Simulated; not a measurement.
# CaNbO3, a composed functional: a self-consistent calculation at fixed positions

Program: an electronic-structure code (development build), plane waves with its own PAW datasets. The cell is a known structure type with other elements put in, at an estimated volume. It was generated, and needn't be a real material.

## Input

Lengths are in Å, energies in eV and positions fractional. Keys for the starting density, mixing and convergence are left out.

```yaml
crystal:
  lattice:
    - [2.665914, 2.698094, 0.0]
    - [2.665914, -2.698094, 0.0]
    - [0.0, 0.0, -3.798249]
  atoms:
    - { symbol: Ca, position: [0.5, 0.5, 0.0] }
    - { symbol: Nb, position: [0.0, 0.0, 0.5], spin: 1.0 }
    - { symbol: O, position: [0.0, 0.0, 0.0] }
    - { symbol: O, position: [0.5, 0.0, 0.5] }
    - { symbol: O, position: [0.0, 0.5, 0.5] }
kpoints:
  mp_grid: { grid: [3, 3, 3], shift: [0, 0, 0] }
magnetization:
  spin_polarized: true
scf:
  occupations: { method: methfessel_paxton, width: 0.0513 }
hamiltonian:
  pseudopotentials: { kind: paw }
  xc:
    exchange: pbe
    correlation: pbe
    exx: [{ coeff: 0.322, omega: 0.511 }, { coeff: 0.039 }]
basis:
  ecutwfc: 420
```

## Result

The hybrid ran on the mesh above. Its free energy and density were then corrected to a 5×5×5 mesh, by adding the change that a PBE run showed between the two meshes.

- Free energy: -8079.4059 eV per cell, -1615.8812 eV per atom (its zero depends on the PAW datasets)
- Valence electrons: 41
- Spin: collinear
- Total spin moment of the cell: about 0.3 μB

Electrons near each atom are the smooth valence density's integral over a sphere (radii in Å: Ca 1.40, Nb 1.40, O 0.95). The spheres may overlap, only waves up to 11 Å⁻¹ are summed, and the values aren't ionic charges. The spin moments are the program's own, from other spheres that don't overlap.

| Atom | Electrons | Spin moment, μB |
|---|---|---|
| Ca 1 | 8.37 | 0.01 |
| Nb 2 | 13.16 | 0.13 |
| O 3 | 5.95 | 0.00 |
| O 4 | 5.95 | 0.03 |
| O 5 | 5.95 | 0.03 |

Long-wave Fourier components of the smooth valence density, as the integral over the cell of the density times exp(-iG·r), in electrons:

| h k l | d, Å | Re | Im |
|---|---|---|---|
| 0 0 1 | 3.798 | -6.92 | 0.00 |
| 0 1 0 | 3.793 | 6.85 | 0.00 |
| 1 0 0 | 3.793 | 6.85 | 0.00 |
| 1 -1 0 | 2.698 | 6.81 | 0.00 |
| 0 1 1 | 2.684 | -6.78 | 0.00 |
| 0 1 -1 | 2.684 | -6.80 | 0.00 |
| 1 0 1 | 2.684 | -6.80 | 0.00 |
| 1 0 -1 | 2.684 | -6.78 | 0.00 |
| 1 1 0 | 2.666 | 6.71 | 0.00 |
| 1 -1 1 | 2.200 | 10.1 | 0.00 |
| 1 -1 -1 | 2.200 | 10.1 | 0.00 |
| 1 1 1 | 2.182 | 9.99 | 0.00 |
| 1 1 -1 | 2.182 | 9.99 | 0.00 |
| 0 0 2 | 1.899 | 15.3 | 0.00 |

This state isn't known to be the ground state. The atoms' spin moments are those before the correction to the finer mesh.
